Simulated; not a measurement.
# SiCaO4Li2, PBE0: a self-consistent calculation at fixed positions

Program: an electronic-structure code (development build), plane waves with its own PAW datasets. The cell matches entry 1529968 of the Crystallography Open Database, at 1.010 times its volume per atom.

## Input

Lengths are in Å, energies in eV and positions fractional. Keys for the starting density, mixing and convergence are left out.

```yaml
crystal:
  lattice:
    - [-2.532162, 2.532162, 3.254132]
    - [2.532162, -2.532162, 3.254132]
    - [2.532162, 2.532162, -3.254132]
  atoms:
    - { symbol: Si, position: [0.0, 0.0, 0.0] }
    - { symbol: Ca, position: [0.5, 0.5, 0.0] }
    - { symbol: O, position: [0.331, 0.331, 0.378] }
    - { symbol: O, position: [0.669, 0.047, 0.0] }
    - { symbol: O, position: [0.953, 0.953, 0.622] }
    - { symbol: O, position: [0.047, 0.669, 0.0] }
    - { symbol: Li, position: [0.75, 0.25, 0.5] }
    - { symbol: Li, position: [0.25, 0.75, 0.5] }
kpoints:
  mp_grid: { grid: [3, 3, 3], shift: [0, 0, 0] }
magnetization:
  spin_polarized: false
scf:
  occupations: { method: fermi_dirac }
hamiltonian:
  pseudopotentials: { kind: paw }
  xc: pbe0
total_charge: 1
basis:
  ecutwfc: 420
```

## Result

The hybrid ran on the mesh above. Its free energy and density were then corrected to a 5×5×5 mesh, by adding the change that a PBE run showed between the two meshes.

- Free energy: -5148.9760 eV per cell, -643.6220 eV per atom (its zero depends on the PAW datasets)
- Valence electrons: 43
- k-points at the start of the run: 6
- Spin: not polarised

Electrons near each atom are the smooth valence density's integral over a sphere (radii in Å: Si 1.40, Ca 1.40, O 0.95, Li 1.40). The spheres may overlap, only waves up to 11 Å⁻¹ are summed, and the values aren't ionic charges.

| Atom | Electrons |
|---|---|
| Si 1 | 7.07 |
| Ca 2 | 8.38 |
| O 3 | 5.77 |
| O 4 | 5.77 |
| O 5 | 5.77 |
| O 6 | 5.77 |
| Li 7 | 3.55 |
| Li 8 | 3.55 |

Long-wave Fourier components of the smooth valence density, as its integral over the cell times exp(-iG·r), in electrons:

| h k l | d, Å | Re | Im |
|---|---|---|---|
| 0 1 0 | 3.997 | -0.27 | 0.00 |
| 0 1 -1 | 3.997 | -0.27 | 0.00 |
| 1 0 0 | 3.997 | -0.27 | 0.00 |
| 1 0 -1 | 3.997 | -0.27 | 0.00 |
| 0 0 1 | 3.581 | 6.55 | 0.00 |
| 1 -1 0 | 3.581 | 6.55 | 0.00 |
| 1 1 -1 | 3.254 | -0.89 | 0.00 |
| 1 -1 1 | 2.532 | -2.76 | 0.00 |
| 1 -1 -1 | 2.532 | -2.76 | 0.00 |
| 0 2 -1 | 2.408 | 7.89 | -12.8 |
| 1 1 0 | 2.408 | 7.89 | 12.8 |
| 1 1 -2 | 2.408 | 7.89 | 12.8 |
| 2 0 -1 | 2.408 | 7.89 | -12.8 |
| 0 1 1 | 2.139 | -6.01 | 6.67 |

This state isn't known to be the ground state.
